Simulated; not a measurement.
# ZnTm, PBE: a self-consistent calculation at fixed positions

Program: an electronic-structure code (development build), plane waves with its own PAW datasets. The cell matches entry 1539463 of the Crystallography Open Database, at 1.043 times its volume per atom.

## Input

Lengths are in Å, energies in eV and positions fractional. Keys for the starting density, mixing and convergence are left out.

```yaml
crystal:
  lattice:
    - [3.563788, 0.0, 0.0]
    - [0.0, 3.563788, 0.0]
    - [0.0, 0.0, 3.563788]
  atoms:
    - { symbol: Zn, position: [0.5, 0.5, 0.5] }
    - { symbol: Tm, position: [0.0, 0.0, 0.0] }
kpoints:
  mp_grid: { grid: [5, 5, 5], shift: [0.0, 0.0, 0.0] }
magnetization:
  spin_polarized: false
scf:
  occupations: { method: fermi_dirac }
  lower_state_search: "off"
hamiltonian:
  pseudopotentials: { kind: paw }
  xc: pbe
basis:
  ecutwfc: 420
```

## Result

- Free energy: -16231.1939 eV per cell, -8115.5970 eV per atom (its zero depends on the PAW datasets)
- Energy extrapolated to zero smearing: -16231.0157 eV per cell
- Valence electrons: 35
- k-points at the start of the run: 10
- Spin: not polarised

Electrons near each atom are the smooth valence density's integral over a sphere (radii in Å: Zn 1.40, Tm 1.40). The spheres may overlap, only waves up to 11 Å⁻¹ are summed, and the values aren't ionic charges.

| Atom | Electrons |
|---|---|
| Zn 1 | 11.29 |
| Tm 2 | 20.94 |

Long-wave Fourier components of the smooth valence density, as its integral over the cell times exp(-iG·r), in electrons:

| h k l | d, Å | Re | Im |
|---|---|---|---|
| 0 0 1 | 3.564 | 8.00 | 0.00 |
| 0 1 0 | 3.564 | 8.00 | 0.00 |
| 1 0 0 | 3.564 | 8.00 | 0.00 |
| 0 1 1 | 2.520 | 21.7 | 0.00 |
| 0 1 -1 | 2.520 | 21.7 | 0.00 |
| 1 0 1 | 2.520 | 21.7 | 0.00 |
| 1 0 -1 | 2.520 | 21.7 | 0.00 |
| 1 1 0 | 2.520 | 21.7 | 0.00 |
| 1 -1 0 | 2.520 | 21.7 | 0.00 |
| 1 1 1 | 2.058 | 5.61 | 0.00 |
| 1 1 -1 | 2.058 | 5.61 | 0.00 |
| 1 -1 1 | 2.058 | 5.61 | 0.00 |
| 1 -1 -1 | 2.058 | 5.61 | 0.00 |
| 0 0 2 | 1.782 | 16.0 | 0.00 |

This state isn't known to be the ground state.
